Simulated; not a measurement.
# O6Fe2La2, r2SCAN: a self-consistent calculation at fixed positions

Program: an electronic-structure code (development build), plane waves with its own PAW datasets. The cell is a known structure type with other elements put in, at an estimated volume. It was generated, and needn't be a real material.

## Input

Lengths are in Å, energies in eV and positions fractional. Keys for the starting density, mixing and convergence are left out.

```yaml
crystal:
  lattice:
    - [3.8590381, 0.0, 3.8590381]
    - [0.0, 3.8590381, 0.0]
    - [3.8590381, 0.0, -3.8590381]
  atoms:
    - { symbol: O, position: [0.25, 0.5, 0.25], spin: 0.0 }
    - { symbol: O, position: [0.75, 0.5, 0.75], spin: 0.0 }
    - { symbol: O, position: [0.25, 0.5, 0.75], spin: 0.0 }
    - { symbol: O, position: [0.75, 0.5, 0.25], spin: 0.0 }
    - { symbol: O, position: [0.0, 0.0, 0.5], spin: 0.0 }
    - { symbol: O, position: [0.5, 0.0, 0.0], spin: 0.0 }
    - { symbol: Fe, position: [0.0, 0.5, 0.5], spin: 4.0 }
    - { symbol: Fe, position: [0.5, 0.5, 0.0], spin: -4.0 }
    - { symbol: La, position: [0.0, 0.0, 0.0], spin: 0.0 }
    - { symbol: La, position: [0.5, 0.0, 0.5], spin: 0.0 }
kpoints:
  mp_grid: { grid: [4, 5, 4], shift: [0.5, 0.5, 0.5] }
magnetization:
  spin_polarized: true
scf:
  occupations: { method: fermi_dirac }
hamiltonian:
  pseudopotentials: { kind: paw }
  xc: r2scan
basis:
  ecutwfc: 500
```

## Result

- Free energy: -24923.8905 eV per cell, -2492.3890 eV per atom (its zero depends on the PAW datasets)
- Energy extrapolated to zero smearing: -24923.8771 eV per cell
- Valence electrons: 90
- k-points at the start of the run: 9
- Spin: collinear
- Total spin moment of the cell: about 0.0 μB

Electrons near each atom are the smooth valence density's integral over a sphere (radii in Å: O 0.95, Fe 1.40, La 1.40). The spheres may overlap, only waves up to 11 Å⁻¹ are summed, and the values aren't ionic charges. The spin moments are the program's own, from other spheres that don't overlap.

| Atom | Electrons | Spin moment, μB |
|---|---|---|
| O 1 | 5.79 | 0.00 |
| O 2 | 5.79 | 0.00 |
| O 3 | 5.79 | 0.00 |
| O 4 | 5.79 | 0.00 |
| O 5 | 5.79 | 0.19 |
| O 6 | 5.79 | -0.19 |
| Fe 7 | 16.64 | 3.74 |
| Fe 8 | 16.64 | -3.74 |
| La 9 | 8.06 | 0.00 |
| La 10 | 8.06 | 0.00 |

Long-wave Fourier components of the smooth valence density, as the integral over the cell of the density times exp(-iG·r), in electrons:

| h k l | d, Å | Re | Im |
|---|---|---|---|
| 1 0 1 | 3.859 | -24.2 | 0.00 |
| 0 1 0 | 3.859 | -24.2 | 0.00 |
| 1 0 -1 | 3.859 | -24.2 | 0.00 |
| 2 0 0 | 2.729 | 19.4 | 0.00 |
| 0 0 2 | 2.729 | 19.4 | 0.00 |
| 1 1 1 | 2.729 | 19.4 | 0.00 |
| 1 1 -1 | 2.729 | 19.4 | 0.00 |
| 1 -1 1 | 2.729 | 19.4 | 0.00 |
| 1 -1 -1 | 2.729 | 19.4 | 0.00 |
| 0 1 2 | 2.228 | 6.82 | 0.00 |
| 0 1 -2 | 2.228 | 6.82 | 0.00 |
| 2 1 0 | 2.228 | 6.82 | 0.00 |
| 2 -1 0 | 2.228 | 6.82 | 0.00 |
| 2 0 2 | 1.929 | 35.9 | 0.00 |

This state isn't known to be the ground state.
